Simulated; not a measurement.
# Pb2Bi2O4Cl2, revPBE: a self-consistent calculation at fixed positions

Program: an electronic-structure code (development build), plane waves with its own PAW datasets. The cell is a crystal's, with a point defect. It was generated, and needn't be a real material. It carries a charge of +1 e.

## Input

Lengths are in Å, energies in eV and positions fractional. Keys for the starting density, mixing and convergence are left out.

```yaml
crystal:
  lattice:
    - [-5.535229, 0.092965, 0.021314]
    - [0.092106, -5.820493, -0.047088]
    - [2.744083, 0.00599, 6.508166]
  atoms:
    - { symbol: Pb, position: [0.346539, 0.738544, 0.77505] }
    - { symbol: Pb, position: [0.560754, 0.237699, 0.210036] }
    - { symbol: Bi, position: [0.111113, 0.766221, 0.193801] }
    - { symbol: Bi, position: [0.905339, 0.262011, 0.76244] }
    - { symbol: O, position: [0.763422, 0.768968, 0.51575] }
    - { symbol: Cl, position: [0.249457, 0.248494, 0.518065] }
    - { symbol: Cl, position: [0.711228, 0.011671, 0.995191] }
    - { symbol: O, position: [0.259581, 0.472561, 0.962976] }
    - { symbol: O, position: [0.271119, 0.992899, 0.996762] }
    - { symbol: O, position: [0.73496, 0.504891, 0.990852] }
kpoints:
  mp_grid: { grid: [4, 3, 3], shift: [0.5, 0.0, 0.0] }
magnetization:
  spin_polarized: false
scf:
  occupations: { method: fermi_dirac }
  lower_state_search: "off"
hamiltonian:
  pseudopotentials: { kind: paw }
  xc: revpbe
total_charge: 1
basis:
  ecutwfc: 420
```

## Result

- Free energy: -53092.0158 eV per cell, -5309.2016 eV per atom (its zero depends on the PAW datasets)
- Energy extrapolated to zero smearing: -53091.9143 eV per cell
- Valence electrons: 95
- k-points at the start of the run: 18
- Spin: not polarised

Electrons near each atom are the smooth valence density's integral over a sphere (radii in Å: Pb 1.40, Bi 1.40, O 0.95, Cl 1.28). The spheres may overlap, only waves up to 11 Å⁻¹ are summed, and the values aren't ionic charges.

| Atom | Electrons |
|---|---|
| Pb 1 | 11.92 |
| Pb 2 | 11.97 |
| Bi 3 | 12.45 |
| Bi 4 | 12.44 |
| O 5 | 5.26 |
| Cl 6 | 6.14 |
| Cl 7 | 6.43 |
| O 8 | 5.60 |
| O 9 | 5.63 |
| O 10 | 5.46 |

Long-wave Fourier components of the smooth valence density, as the integral over the cell of the density times exp(-iG·r), in electrons:

| h k l | d, Å | Re | Im |
|---|---|---|---|
| 0 0 1 | 6.518 | 21.2 | 4.20 |
| 0 1 0 | 5.818 | 1.24 | -1.23 |
| 1 0 0 | 5.106 | -0.41 | -5.90 |
| 1 0 -1 | 5.080 | -3.46 | -7.09 |
| 0 1 -1 | 4.375 | -1.46 | 5.24 |
| 0 1 1 | 4.306 | 0.47 | -3.56 |
| 1 -1 0 | 3.909 | -13.6 | -3.58 |
| 1 -1 -1 | 3.872 | 15.0 | -1.68 |
| 1 1 -1 | 3.783 | -13.8 | -0.91 |
| 1 1 0 | 3.770 | 11.1 | 2.67 |
| 1 0 1 | 3.429 | -1.96 | 0.46 |
| 1 0 -2 | 3.406 | -3.47 | 4.84 |
| 0 0 2 | 3.259 | -3.52 | -4.27 |
| 1 -1 1 | 2.997 | -35.9 | -6.23 |

This state isn't known to be the ground state.
